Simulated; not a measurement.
# CoO3Ba, a composed functional: a self-consistent calculation at fixed positions

Program: an electronic-structure code (development build), plane waves with its own PAW datasets. The cell is a known structure type with other elements put in, at an estimated volume. It was generated, and needn't be a real material.

## Input

Lengths are in Å, energies in eV and positions fractional. Keys for the starting density, mixing and convergence are left out.

```yaml
crystal:
  lattice:
    - [4.045057, 0.0, 0.0]
    - [0.0, 4.045057, 0.0]
    - [0.0, 0.0, 4.045057]
  atoms:
    - { symbol: Co, position: [0.5, 0.5, 0.5], spin: 3.0 }
    - { symbol: O, position: [0.5, 0.5, 0.0] }
    - { symbol: O, position: [0.0, 0.5, 0.5] }
    - { symbol: O, position: [0.5, 0.0, 0.5] }
    - { symbol: Ba, position: [0.0, 0.0, 0.0] }
kpoints:
  mp_grid: { grid: [5, 5, 5], shift: [0, 0, 0] }
magnetization:
  spin_polarized: true
scf:
  occupations: { method: fermi_dirac }
hamiltonian:
  pseudopotentials: { kind: paw }
  xc: { exchange: pbe, correlation: pbe, exx: { coeff: 0.369 } }
basis:
  ecutwfc: 420
```

## Result

- Free energy: -12781.2370 eV per cell, -2556.2474 eV per atom (its zero depends on the PAW datasets)
- Energy extrapolated to zero smearing: -12781.2369 eV per cell
- Valence electrons: 45
- k-points at the start of the run: 10
- Spin: collinear
- Total spin moment of the cell: about 5.0 μB

Electrons near each atom are the smooth valence density's integral over a sphere (radii in Å: Co 1.39, O 0.95, Ba 1.40). The spheres may overlap, only waves up to 11 Å⁻¹ are summed, and the values aren't ionic charges. The spin moments are the program's own, from other spheres that don't overlap.

| Atom | Electrons | Spin moment, μB |
|---|---|---|
| Co 1 | 16.63 | 3.25 |
| O 2 | 5.71 | 0.33 |
| O 3 | 5.52 | 0.90 |
| O 4 | 5.70 | 0.32 |
| Ba 5 | 7.41 | 0.01 |

Long-wave Fourier components of the smooth valence density, as the integral over the cell of the density times exp(-iG·r), in electrons:

| h k l | d, Å | Re | Im |
|---|---|---|---|
| 0 0 1 | 4.045 | -13.5 | 0.00 |
| 0 1 0 | 4.045 | -13.6 | 0.00 |
| 1 0 0 | 4.045 | -14.1 | 0.00 |
| 0 1 1 | 2.860 | 10.5 | 0.00 |
| 0 1 -1 | 2.860 | 10.5 | 0.00 |
| 1 0 1 | 2.860 | 10.9 | 0.00 |
| 1 0 -1 | 2.860 | 10.9 | 0.00 |
| 1 1 0 | 2.860 | 10.7 | 0.00 |
| 1 -1 0 | 2.860 | 10.7 | 0.00 |
| 1 1 1 | 2.335 | 2.21 | 0.00 |
| 1 1 -1 | 2.335 | 2.22 | 0.00 |
| 1 -1 1 | 2.335 | 2.22 | 0.00 |
| 1 -1 -1 | 2.335 | 2.21 | 0.00 |
| 0 0 2 | 2.022 | 19.7 | 0.00 |

This state isn't known to be the ground state. A hybrid can settle in a wrong state on a partly filled d or f shell, so these values are doubtful.
